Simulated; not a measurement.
# CaO3H3, r2SCAN: a self-consistent calculation at fixed positions

Program: an electronic-structure code (development build), plane waves with its own PAW datasets. The system is an isolated atom, molecule or cluster in a periodic box.

## Input

Lengths are in Å, energies in eV and positions fractional. Keys for the starting density, mixing and convergence are left out.

```yaml
crystal:
  lattice:
    - [13.055861, 0.0, 0.0]
    - [0.0, 13.055861, 0.0]
    - [0.0, 0.0, 13.055861]
  atoms:
    - { symbol: Ca, position: [0.5, 0.5, 0.5], spin: 0.25 }
    - { symbol: O, position: [0.666799921, 0.5, 0.568524212], spin: 0.25 }
    - { symbol: H, position: [0.670234735, 0.5, 0.642804119] }
    - { symbol: O, position: [0.41660004, 0.644452969, 0.568524212], spin: 0.25 }
    - { symbol: H, position: [0.414882632, 0.647427606, 0.642804119] }
    - { symbol: O, position: [0.41660004, 0.355547031, 0.568524212], spin: 0.25 }
    - { symbol: H, position: [0.414882632, 0.352572394, 0.642804119] }
kpoints:
  mp_grid: { grid: [1, 1, 1], shift: [0.0, 0.0, 0.0] }
magnetization:
  spin_polarized: true
scf:
  occupations: { method: fermi_dirac }
hamiltonian:
  pseudopotentials: { kind: paw }
  xc: r2scan
basis:
  ecutwfc: 500
```

## Result

- Free energy: -3573.7145 eV per cell, -510.5306 eV per atom (its zero depends on the PAW datasets)
- Energy extrapolated to zero smearing: -3573.6488 eV per cell
- Valence electrons: 31
- k-points at the start of the run: 1
- Spin: collinear
- Total spin moment of the cell: about 1.0 μB

Electrons near each atom are the smooth valence density's integral over a sphere (radii in Å: Ca 1.40, O 0.95, H 0.66). The spheres may overlap, only waves up to 11 Å⁻¹ are summed, and the values aren't ionic charges. The spin moments are the program's own, from other spheres that don't overlap.

| Atom | Electrons | Spin moment, μB |
|---|---|---|
| Ca 1 | 8.37 | -0.01 |
| O 2 | 5.71 | 0.12 |
| H 3 | 1.05 | 0.00 |
| O 4 | 5.71 | 0.12 |
| H 5 | 1.05 | 0.00 |
| O 6 | 5.71 | 0.12 |
| H 7 | 1.05 | 0.00 |

Long-wave Fourier components of the smooth valence density, as its integral over the cell times exp(-iG·r), in electrons:

| h k l | d, Å | Re | Im |
|---|---|---|---|
| 0 0 1 | 13.056 | -27.8 | 9.92 |
| 0 1 0 | 13.056 | -24.7 | 0.00 |
| 1 0 0 | 13.056 | -24.7 | -0.97 |
| 0 1 1 | 9.232 | 22.3 | -7.23 |
| 0 1 -1 | 9.232 | 22.3 | 7.23 |
| 1 0 1 | 9.232 | 22.7 | -6.38 |
| 1 0 -1 | 9.232 | 21.9 | 8.07 |
| 1 1 0 | 9.232 | 19.4 | -1.78 |
| 1 -1 0 | 9.232 | 19.4 | -1.78 |
| 1 1 1 | 7.538 | -16.9 | 6.52 |
| 1 1 -1 | 7.538 | -18.5 | -3.44 |
| 1 -1 1 | 7.538 | -16.9 | 6.52 |
| 1 -1 -1 | 7.538 | -18.5 | -3.44 |
| 0 0 2 | 6.528 | 19.6 | -16.1 |

This state isn't known to be the ground state.
